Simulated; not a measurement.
# Si2OK2Pb2C4Li4, PBE: a self-consistent calculation at fixed positions

Program: an electronic-structure code (development build), plane waves with its own PAW datasets. The cell is a stack of two films. It was generated, and needn't be a real material.

## Input

Lengths are in Å, energies in eV and positions fractional. Keys for the starting density, mixing and convergence are left out.

```yaml
crystal:
  lattice:
    - [5.400094, -0.029387, -0.052895]
    - [2.669172, 5.599333, 0.002019]
    - [-0.112233, 0.057491, 11.362909]
  atoms:
    - { symbol: Si, position: [0.054189, 0.523144, 0.266073] }
    - { symbol: Si, position: [0.081518, 0.500294, 0.561948] }
    - { symbol: O, position: [0.075538, 0.490355, 0.417619] }
    - { symbol: K, position: [0.412644, 0.841, 0.415734] }
    - { symbol: K, position: [0.750588, 0.181895, 0.416642] }
    - { symbol: Pb, position: [0.388922, 0.857196, 0.106912] }
    - { symbol: Pb, position: [0.736275, 0.185858, 0.080267] }
    - { symbol: C, position: [0.017752, 0.390701, 0.765292] }
    - { symbol: C, position: [0.288214, 0.856686, 0.919706] }
    - { symbol: C, position: [0.776767, 0.411354, 0.761425] }
    - { symbol: C, position: [0.038598, 0.858623, 0.914924] }
    - { symbol: Li, position: [0.092444, 0.02647, 0.71572] }
    - { symbol: Li, position: [0.357665, 0.487672, 0.87748] }
    - { symbol: Li, position: [0.720817, 0.777697, 0.80525] }
    - { symbol: Li, position: [0.988724, 0.239087, 0.952748] }
kpoints:
  mp_grid: { grid: [4, 3, 2], shift: [0.5, 0.5, 0.0] }
magnetization:
  spin_polarized: false
scf:
  occupations: { method: cold, width: 0.067 }
  lower_state_search: "off"
hamiltonian:
  pseudopotentials: { kind: paw }
  xc: pbe
basis:
  ecutwfc: 420
```

## Result

- Free energy: -30541.9274 eV per cell, -2036.1285 eV per atom (its zero depends on the PAW datasets)
- Energy extrapolated to zero smearing: -30541.9290 eV per cell
- Valence electrons: 88
- k-points at the start of the run: 12
- Spin: not polarised

Electrons near each atom are the smooth valence density's integral over a sphere (radii in Å: Si 1.40, O 0.95, K 1.40, Pb 1.40, C 1.06, Li 1.40). The spheres may overlap, only waves up to 11 Å⁻¹ are summed, and the values aren't ionic charges.

| Atom | Electrons |
|---|---|
| Si 1 | 3.47 |
| Si 2 | 3.84 |
| O 3 | 5.84 |
| K 4 | 7.83 |
| K 5 | 7.83 |
| Pb 6 | 12.05 |
| Pb 7 | 12.04 |
| C 8 | 4.23 |
| C 9 | 4.12 |
| C 10 | 4.17 |
| C 11 | 3.99 |
| Li 12 | 2.56 |
| Li 13 | 2.67 |
| Li 14 | 2.63 |
| Li 15 | 3.31 |

Long-wave Fourier components of the smooth valence density, as its integral over the cell times exp(-iG·r), in electrons:

| h k l | d, Å | Re | Im |
|---|---|---|---|
| 0 0 1 | 11.361 | 11.1 | -8.52 |
| 0 0 2 | 5.680 | 12.3 | 6.45 |
| 0 1 0 | 5.614 | 6.59 | -1.40 |
| 0 1 1 | 5.053 | 12.7 | -6.63 |
| 0 1 -1 | 5.013 | 11.0 | 9.06 |
| 1 0 0 | 4.886 | 2.83 | 0.94 |
| 1 1 0 | 4.845 | 10.7 | -12.5 |
| 1 0 -1 | 4.525 | -5.55 | -9.38 |
| 1 1 -1 | 4.478 | 11.7 | -2.34 |
| 1 0 1 | 4.453 | -4.86 | 11.5 |
| 1 1 1 | 4.436 | 14.4 | -7.49 |
| 0 1 2 | 4.013 | 5.77 | -8.36 |
| 0 1 -2 | 3.973 | 12.2 | 6.58 |
| 0 0 3 | 3.787 | -5.95 | -30.0 |

This state isn't known to be the ground state.
